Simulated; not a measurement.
# Ru2Te4, PBE0: a self-consistent calculation at fixed positions

Program: an electronic-structure code (development build), plane waves with its own PAW datasets. The cell is strained, with displaced atoms. It was generated, and needn't be a real material.

## Input

Lengths are in Å, energies in eV and positions fractional. Keys for the starting density, mixing and convergence are left out.

```yaml
crystal:
  lattice:
    - [5.301789, 0.033609, 0.079815]
    - [0.040677, 6.354853, 0.033235]
    - [0.060513, 0.020819, 4.019282]
  atoms:
    - { symbol: Ru, position: [0.984383, 0.001966, 0.948065] }
    - { symbol: Ru, position: [0.433737, 0.531321, 0.472044] }
    - { symbol: Te, position: [0.177121, 0.318284, 0.982679] }
    - { symbol: Te, position: [0.771504, 0.629465, 0.00787] }
    - { symbol: Te, position: [0.752496, 0.123509, 0.555353] }
    - { symbol: Te, position: [0.325244, 0.885924, 0.51074] }
kpoints:
  mp_grid: { grid: [2, 2, 3], shift: [0, 0, 0] }
magnetization:
  spin_polarized: false
scf:
  occupations: { method: fermi_dirac }
hamiltonian:
  pseudopotentials: { kind: paw }
  xc: pbe0
basis:
  ecutwfc: 420
```

## Result

The hybrid ran on the mesh above. Its free energy and density were then corrected to a 4×3×5 mesh, by adding the change that a PBE run showed between the two meshes.

- Free energy: -39692.0878 eV per cell, -6615.3480 eV per atom (its zero depends on the PAW datasets)
- Valence electrons: 96
- k-points at the start of the run: 8
- Spin: not polarised

Electrons near each atom are the smooth valence density's integral over a sphere (radii in Å: Ru 1.40, Te 1.40). The spheres may overlap, only waves up to 11 Å⁻¹ are summed, and the values aren't ionic charges.

| Atom | Electrons |
|---|---|
| Ru 1 | 15.99 |
| Ru 2 | 15.29 |
| Te 3 | 14.37 |
| Te 4 | 14.15 |
| Te 5 | 14.53 |
| Te 6 | 14.39 |

Long-wave Fourier components of the smooth valence density, as its integral over the cell times exp(-iG·r), in electrons:

| h k l | d, Å | Re | Im |
|---|---|---|---|
| 0 1 0 | 6.354 | 5.28 | -0.48 |
| 1 0 0 | 5.300 | 2.90 | -1.48 |
| 1 1 0 | 4.095 | 13.9 | -6.57 |
| 1 -1 0 | 4.045 | 17.6 | 12.3 |
| 0 0 1 | 4.018 | 0.18 | 7.16 |
| 0 1 1 | 3.412 | -1.67 | 4.19 |
| 0 1 -1 | 3.380 | -9.24 | -12.2 |
| 1 0 1 | 3.249 | 26.9 | 10.8 |
| 0 2 0 | 3.177 | 14.2 | -6.80 |
| 1 0 -1 | 3.156 | 30.9 | 0.34 |
| 1 1 1 | 2.912 | -26.5 | -0.81 |
| 1 -1 1 | 2.874 | 24.3 | -7.65 |
| 1 -1 -1 | 2.827 | 28.8 | -6.38 |
| 1 1 -1 | 2.826 | -22.4 | -7.01 |

This state isn't known to be the ground state.
